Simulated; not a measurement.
# Pt4, PBE: a self-consistent calculation at fixed positions

Program: an electronic-structure code (development build), plane waves with its own PAW datasets. The cell is a known structure type with other elements put in, at an estimated volume. It was generated, and needn't be a real material.

## Input

Lengths are in Å, energies in eV and positions fractional. Keys for the starting density, mixing and convergence are left out.

```yaml
crystal:
  lattice:
    - [4.202536, 0.0, 0.0]
    - [0.0, 4.202536, 0.0]
    - [0.0, 0.0, 2.907534]
  atoms:
    - { symbol: Pt, position: [0.0, 0.0, 0.0] }
    - { symbol: Pt, position: [0.5, 0.5, 0.0] }
    - { symbol: Pt, position: [0.0, 0.5, 0.625] }
    - { symbol: Pt, position: [0.5, 0.0, 0.375] }
kpoints:
  mp_grid: { grid: [4, 4, 6], shift: [0.0, 0.0, 0.5] }
magnetization:
  spin_polarized: false
scf:
  occupations: { method: fermi_dirac }
  lower_state_search: "off"
hamiltonian:
  pseudopotentials: { kind: paw }
  xc: pbe
basis:
  ecutwfc: 420
```

## Result

- Free energy: -50086.4790 eV per cell, -12521.6197 eV per atom (its zero depends on the PAW datasets)
- Energy extrapolated to zero smearing: -50086.4178 eV per cell
- Valence electrons: 72
- k-points at the start of the run: 18
- Spin: not polarised

Electrons near each atom are the smooth valence density's integral over a sphere (radii in Å: Pt 1.40). The spheres may overlap, only waves up to 11 Å⁻¹ are summed, and the values aren't ionic charges.

| Atom | Electrons |
|---|---|
| Pt 1 | 17.87 |
| Pt 2 | 17.87 |
| Pt 3 | 17.85 |
| Pt 4 | 17.85 |

Long-wave Fourier components of the smooth valence density, as its integral over the cell times exp(-iG·r), in electrons:

| h k l | d, Å | Re | Im |
|---|---|---|---|
| 0 0 1 | 2.908 | 6.21 | 0.00 |
| 0 1 1 | 2.391 | 0.00 | -11.9 |
| 0 1 -1 | 2.391 | 0.00 | 11.9 |
| 1 0 1 | 2.391 | 0.00 | 11.9 |
| 1 0 -1 | 2.391 | 0.00 | -11.9 |
| 0 2 0 | 2.101 | 27.8 | 0.00 |
| 2 0 0 | 2.101 | 27.8 | 0.00 |
| 1 1 1 | 2.078 | 23.3 | 0.00 |
| 1 1 -1 | 2.078 | 23.3 | 0.00 |
| 1 -1 1 | 2.078 | 23.3 | 0.00 |
| 1 -1 -1 | 2.078 | 23.3 | 0.00 |
| 0 2 1 | 1.703 | 2.70 | 0.00 |
| 0 2 -1 | 1.703 | 2.70 | 0.00 |
| 2 0 1 | 1.703 | 2.70 | 0.00 |

This state isn't known to be the ground state.
